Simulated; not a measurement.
# MnSe4Cu2Zn, LDA with spin-orbit coupling: a self-consistent calculation at fixed positions

Program: an electronic-structure code (development build), plane waves with its own PAW datasets. The cell is a known structure type with other elements put in, at an estimated volume. It was generated, and needn't be a real material.

## Input

Lengths are in Å, energies in eV and positions fractional. Keys for the starting density, mixing and convergence are left out.

```yaml
crystal:
  lattice:
    - [0.0, 5.628378, 0.0]
    - [5.628378, 0.0, 0.0]
    - [2.814189, 2.814189, -5.609281]
  atoms:
    - { symbol: Mn, position: [0.5, 0.5, 0.0], spin: 4.5, spin_axis: [0.11294, 0.91765, -0.38101] }
    - { symbol: Se, position: [0.6301, 0.6301, 0.2572] }
    - { symbol: Se, position: [0.3699, 0.8873, 0.7428] }
    - { symbol: Se, position: [0.1127, 0.1127, 0.2572] }
    - { symbol: Se, position: [0.8873, 0.3699, 0.7428] }
    - { symbol: Cu, position: [0.75, 0.25, 0.5], spin: 1, spin_axis: [0.11294, 0.91765, -0.38101] }
    - { symbol: Cu, position: [0.25, 0.75, 0.5], spin: 1, spin_axis: [0.11294, 0.91765, -0.38101] }
    - { symbol: Zn, position: [0.0, 0.0, 0.0] }
kpoints:
  mp_grid: { grid: [4, 4, 3], shift: [0.0, 0.0, 0.5] }
magnetization:
  noncollinear: true
  spin_orbit: true
scf:
  occupations: { method: fermi_dirac, width: 0.0223 }
hamiltonian:
  pseudopotentials: { kind: paw_fr }
  xc: lda
basis:
  ecutwfc: 420
```

## Result

- Free energy: -41735.0392 eV per cell, -5216.8799 eV per atom (its zero depends on the PAW datasets)
- Energy extrapolated to zero smearing: -41735.0356 eV per cell
- Valence electrons: 129
- k-points at the start of the run: 48
- Spin: spinor wavefunctions
- Total spin moment of the cell: about (-1.1, 2.5, -1.2) μB

Electrons near each atom are the smooth valence density's integral over a sphere (radii in Å: Mn 1.40, Se 1.40, Cu 1.40, Zn 1.40). The spheres may overlap, only waves up to 11 Å⁻¹ are summed, and the values aren't ionic charges. The spin moments are the program's own, under a smooth weight round each atom that overlaps its neighbours', so an atom can show some of a neighbour's spin and they needn't add up to the total.

| Atom | Electrons | Spin moment (x, y, z), μB |
|---|---|---|
| Mn 1 | 14.11 | -1.21, 2.92, -1.43 |
| Se 2 | 15.08 | 0.03, -0.07, 0.03 |
| Se 3 | 15.08 | 0.03, -0.07, 0.03 |
| Se 4 | 15.08 | 0.03, -0.06, 0.03 |
| Se 5 | 15.08 | 0.03, -0.07, 0.03 |
| Cu 6 | 18.55 | 0.07, -0.17, 0.08 |
| Cu 7 | 18.55 | 0.07, -0.17, 0.08 |
| Zn 8 | 11.46 | 0.00, 0.00, 0.00 |

Long-wave Fourier components of the smooth valence density, as its integral over the cell times exp(-iG·r), in electrons:

| h k l | d, Å | Re | Im |
|---|---|---|---|
| 0 0 1 | 5.609 | -13.6 | 0.00 |
| 0 1 0 | 5.031 | -0.44 | 0.00 |
| 0 1 1 | 5.031 | -0.44 | 0.00 |
| 1 0 0 | 5.031 | -0.44 | 0.00 |
| 1 0 1 | 5.031 | -0.44 | 0.00 |
| 1 1 1 | 3.980 | -10.7 | 0.00 |
| 1 -1 0 | 3.980 | -10.7 | 0.00 |
| 1 1 0 | 3.246 | 49.6 | -45.5 |
| 1 1 2 | 3.246 | 49.5 | 45.5 |
| 1 -1 1 | 3.246 | 49.6 | -45.5 |
| 1 -1 -1 | 3.246 | 49.6 | 45.5 |
| 0 1 2 | 3.115 | -3.79 | 0.00 |
| 0 1 -1 | 3.115 | -3.78 | 0.00 |
| 1 0 2 | 3.115 | -3.79 | 0.00 |

This state isn't known to be the ground state.
